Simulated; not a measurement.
# Y4Se8Si2, PBE: a self-consistent calculation at fixed positions

Program: an electronic-structure code (development build), plane waves with its own PAW datasets. The cell is a known structure type with other elements put in, at an estimated volume. It was generated, and needn't be a real material.

## Input

Lengths are in Å, energies in eV and positions fractional. Keys for the starting density, mixing and convergence are left out.

```yaml
crystal:
  lattice:
    - [6.575759, 0.0, 0.0]
    - [0.0, 6.654764, 0.0]
    - [-2.622847, 0.0, 7.867603]
  atoms:
    - { symbol: "Y", position: [0.78518, 0.25, 0.45238] }
    - { symbol: "Y", position: [0.21482, 0.75, 0.54762] }
    - { symbol: Se, position: [0.0053, 0.0, 0.2361] }
    - { symbol: Se, position: [0.9947, 0.5, 0.7639] }
    - { symbol: Se, position: [0.9947, 0.0, 0.7639] }
    - { symbol: Se, position: [0.0053, 0.5, 0.2361] }
    - { symbol: Se, position: [0.4166, 0.25, 0.1353] }
    - { symbol: Se, position: [0.5834, 0.75, 0.8647] }
    - { symbol: "Y", position: [0.72205, 0.25, 0.92783] }
    - { symbol: "Y", position: [0.27795, 0.75, 0.07217] }
    - { symbol: Se, position: [0.3853, 0.25, 0.5625] }
    - { symbol: Se, position: [0.6147, 0.75, 0.4375] }
    - { symbol: Si, position: [0.2187, 0.25, 0.2964] }
    - { symbol: Si, position: [0.7813, 0.75, 0.7036] }
kpoints:
  mp_grid: { grid: [3, 3, 3], shift: [0.0, 0.0, 0.0] }
magnetization:
  spin_polarized: false
scf:
  occupations: { method: fermi_dirac }
  lower_state_search: "off"
hamiltonian:
  pseudopotentials: { kind: paw }
  xc: pbe
basis:
  ecutwfc: 420
```

## Result

- Free energy: -60430.6422 eV per cell, -4316.4744 eV per atom (its zero depends on the PAW datasets)
- Energy extrapolated to zero smearing: -60430.4588 eV per cell
- Valence electrons: 180
- k-points at the start of the run: 10
- Spin: not polarised

Electrons near each atom are the smooth valence density's integral over a sphere (radii in Å: Y 1.40, Se 1.40, Si 1.40). The spheres may overlap, only waves up to 11 Å⁻¹ are summed, and the values aren't ionic charges.

| Atom | Electrons |
|---|---|
| Y 1 | 8.78 |
| Y 2 | 8.78 |
| Se 3 | 15.28 |
| Se 4 | 15.28 |
| Se 5 | 15.28 |
| Se 6 | 15.28 |
| Se 7 | 15.24 |
| Se 8 | 15.24 |
| Y 9 | 8.75 |
| Y 10 | 8.75 |
| Se 11 | 15.23 |
| Se 12 | 15.23 |
| Si 13 | 4.53 |
| Si 14 | 4.53 |

Long-wave Fourier components of the smooth valence density, as its integral over the cell times exp(-iG·r), in electrons:

| h k l | d, Å | Re | Im |
|---|---|---|---|
| 0 0 1 | 7.868 | -5.71 | 0.00 |
| 1 0 0 | 6.238 | 13.0 | 0.00 |
| 1 0 -1 | 5.876 | 15.1 | 0.00 |
| 0 1 1 | 5.081 | -12.7 | 0.00 |
| 0 1 -1 | 5.081 | 12.7 | 0.00 |
| 1 1 0 | 4.551 | -5.98 | 0.00 |
| 1 -1 0 | 4.551 | 5.98 | 0.00 |
| 1 1 -1 | 4.405 | 1.10 | 0.00 |
| 1 -1 -1 | 4.405 | -1.10 | 0.00 |
| 1 0 1 | 4.274 | -8.45 | 0.00 |
| 1 0 -2 | 3.936 | -19.5 | 0.00 |
| 0 0 2 | 3.934 | -18.8 | 0.00 |
| 1 1 1 | 3.596 | 13.5 | 0.00 |
| 1 -1 1 | 3.596 | -13.5 | 0.00 |

This state isn't known to be the ground state.
